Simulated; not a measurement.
# Ir4Dy4Si4, r2SCAN: a self-consistent calculation at fixed positions

Program: an electronic-structure code (development build), plane waves with its own PAW datasets. The cell is strained, with displaced atoms. It was generated, and needn't be a real material.

## Input

Lengths are in Å, energies in eV and positions fractional. Keys for the starting density, mixing and convergence are left out.

```yaml
crystal:
  lattice:
    - [6.635698, 0.029505, 0.12408]
    - [0.018148, 4.357416, -0.01135]
    - [0.135396, -0.020135, 7.168128]
  atoms:
    - { symbol: Ir, position: [0.168842, 0.236539, 0.059985] }
    - { symbol: Ir, position: [0.340784, 0.756, 0.55631] }
    - { symbol: Ir, position: [0.656668, 0.249299, 0.435881] }
    - { symbol: Ir, position: [0.836256, 0.753372, 0.941515] }
    - { symbol: Dy, position: [0.014139, 0.24942, 0.683033] }
    - { symbol: Dy, position: [0.503548, 0.742353, 0.189185] }
    - { symbol: Dy, position: [0.505611, 0.242776, 0.823432] }
    - { symbol: Dy, position: [0.003501, 0.747562, 0.312312] }
    - { symbol: Si, position: [0.262665, 0.247972, 0.366667] }
    - { symbol: Si, position: [0.234779, 0.761991, 0.858563] }
    - { symbol: Si, position: [0.754286, 0.263328, 0.13123] }
    - { symbol: Si, position: [0.740907, 0.750718, 0.640395] }
kpoints:
  mp_grid: { grid: [3, 4, 3], shift: [0.5, 0.0, 0.5] }
magnetization:
  spin_polarized: false
scf:
  occupations: { method: fermi_dirac, width: 0.1301 }
  lower_state_search: standard
hamiltonian:
  pseudopotentials: { kind: paw }
  xc: r2scan
basis:
  ecutwfc: 500
```

## Result

- Free energy: -92815.2691 eV per cell, -7734.6058 eV per atom (its zero depends on the PAW datasets)
- Energy extrapolated to zero smearing: -92814.4753 eV per cell
- Valence electrons: 164
- k-points at the start of the run: 19
- Spin: not polarised

Electrons near each atom are the smooth valence density's integral over a sphere (radii in Å: Ir 1.40, Dy 1.40, Si 1.40). The spheres may overlap, only waves up to 11 Å⁻¹ are summed, and the values aren't ionic charges.

| Atom | Electrons |
|---|---|
| Ir 1 | 16.18 |
| Ir 2 | 16.20 |
| Ir 3 | 16.16 |
| Ir 4 | 16.21 |
| Dy 5 | 18.04 |
| Dy 6 | 18.11 |
| Dy 7 | 18.08 |
| Dy 8 | 18.04 |
| Si 9 | 3.79 |
| Si 10 | 3.82 |
| Si 11 | 3.84 |
| Si 12 | 3.72 |

Long-wave Fourier components of the smooth valence density, as its integral over the cell times exp(-iG·r), in electrons:

| h k l | d, Å | Re | Im |
|---|---|---|---|
| 0 0 1 | 7.164 | 0.59 | -1.42 |
| 1 0 0 | 6.632 | -1.47 | -1.31 |
| 1 0 1 | 4.961 | 1.70 | 2.49 |
| 1 0 -1 | 4.778 | 0.28 | 0.52 |
| 0 1 0 | 4.357 | 1.75 | 0.01 |
| 0 1 -1 | 3.732 | -29.2 | -2.39 |
| 0 1 1 | 3.713 | 30.7 | 0.74 |
| 1 1 0 | 3.656 | -1.19 | -0.57 |
| 1 -1 0 | 3.627 | 1.63 | -2.00 |
| 0 0 2 | 3.582 | -5.30 | 1.60 |
| 2 0 0 | 3.316 | 28.3 | -4.51 |
| 1 1 1 | 3.278 | -29.3 | -0.76 |
| 1 -1 1 | 3.269 | 30.3 | -2.25 |
| 1 1 -1 | 3.236 | -29.7 | 3.19 |

This state isn't known to be the ground state.
